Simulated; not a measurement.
# F12Ag2Pd2, PBE +U: a self-consistent calculation at fixed positions

Program: an electronic-structure code (development build), plane waves with its own PAW datasets. The cell is disordered. It was generated, and needn't be a real material.

## Input

Lengths are in Å, energies in eV and positions fractional. Keys for the starting density, mixing and convergence are left out.

```yaml
crystal:
  lattice:
    - [5.704277, 0.937329, -0.219818]
    - [0.151367, 7.028158, 0.397664]
    - [0.84779, 1.20542, 5.531314]
  atoms:
    - { symbol: F, position: [0.833795, 0.80167, 0.741659] }
    - { symbol: F, position: [0.113903, 0.356756, 0.686856] }
    - { symbol: F, position: [0.922326, 0.340315, 0.053112] }
    - { symbol: F, position: [0.514425, 0.91821, 0.278252] }
    - { symbol: Ag, position: [0.299912, 0.276706, 0.269365] }
    - { symbol: F, position: [0.97791, 0.592349, 0.217336] }
    - { symbol: F, position: [0.095832, 0.00949, 0.608672] }
    - { symbol: Ag, position: [0.355084, 0.658442, 0.662366] }
    - { symbol: F, position: [0.615252, 0.371185, 0.486042] }
    - { symbol: F, position: [0.753564, 0.31615, 0.792412] }
    - { symbol: F, position: [0.640395, 0.663158, 0.21021] }
    - { symbol: F, position: [0.306389, 0.757963, 0.196858] }
    - { symbol: F, position: [0.857635, 0.164174, 0.396034] }
    - { symbol: F, position: [0.615575, 0.487005, 0.01215] }
    - { symbol: Pd, position: [0.443921, 0.058081, 0.813986] }
    - { symbol: Pd, position: [0.925289, 0.974699, 0.057446] }
kpoints:
  mp_grid: { grid: [3, 3, 4], shift: [0.0, 0.5, 0.5] }
magnetization:
  spin_polarized: false
scf:
  occupations: { method: fermi_dirac }
  lower_state_search: "off"
hamiltonian:
  pseudopotentials: { kind: paw }
  xc: pbe
  hubbard:
    projectors: all-electron-ortho-atomic
    sites: [{ species: Pd, l: d, u_eff: 2.85 }]
basis:
  ecutwfc: 420
```

## Result

- Free energy: -38789.7977 eV per cell, -2424.3624 eV per atom (its zero depends on the PAW datasets)
- Energy extrapolated to zero smearing: -38789.4206 eV per cell
- Valence electrons: 158
- k-points at the start of the run: 18
- Spin: not polarised

Electrons near each atom are the smooth valence density's integral over a sphere (radii in Å: F 0.96, Ag 1.40, Pd 1.40). The spheres may overlap, only waves up to 11 Å⁻¹ are summed, and the values aren't ionic charges.

| Atom | Electrons |
|---|---|
| F 1 | 6.47 |
| F 2 | 6.49 |
| F 3 | 6.44 |
| F 4 | 6.52 |
| Ag 5 | 17.58 |
| F 6 | 6.44 |
| F 7 | 6.49 |
| Ag 8 | 17.57 |
| F 9 | 6.46 |
| F 10 | 6.42 |
| F 11 | 6.38 |
| F 12 | 6.49 |
| F 13 | 6.43 |
| F 14 | 6.45 |
| Pd 15 | 16.66 |
| Pd 16 | 16.59 |

Eigenvalues of the Hubbard occupation matrices (for one spin):

- Pd 15 4d: 0.64 0.93 0.98 0.98 0.99
- Pd 16 4d: 0.62 0.87 0.95 0.98 0.99

Long-wave Fourier components of the smooth valence density, as its integral over the cell times exp(-iG·r), in electrons:

| h k l | d, Å | Re | Im |
|---|---|---|---|
| 0 1 0 | 6.707 | 6.60 | -8.48 |
| 1 0 0 | 5.661 | -8.50 | -5.89 |
| 0 0 1 | 5.487 | 8.44 | -2.83 |
| 0 1 1 | 4.884 | 4.78 | 7.77 |
| 1 1 0 | 4.685 | 8.26 | -6.76 |
| 1 0 1 | 4.154 | 11.1 | 9.18 |
| 1 1 1 | 4.123 | -4.49 | 10.3 |
| 1 -1 0 | 4.039 | 6.01 | 6.69 |
| 0 1 -1 | 3.808 | 11.8 | -2.55 |
| 1 0 -1 | 3.756 | 6.17 | 21.1 |
| 1 -1 -1 | 3.382 | 1.68 | 7.90 |
| 0 2 0 | 3.354 | -3.74 | 2.06 |
| 0 2 1 | 3.243 | 23.6 | 17.4 |
| 1 1 -1 | 3.182 | -6.61 | -10.4 |

This state isn't known to be the ground state.
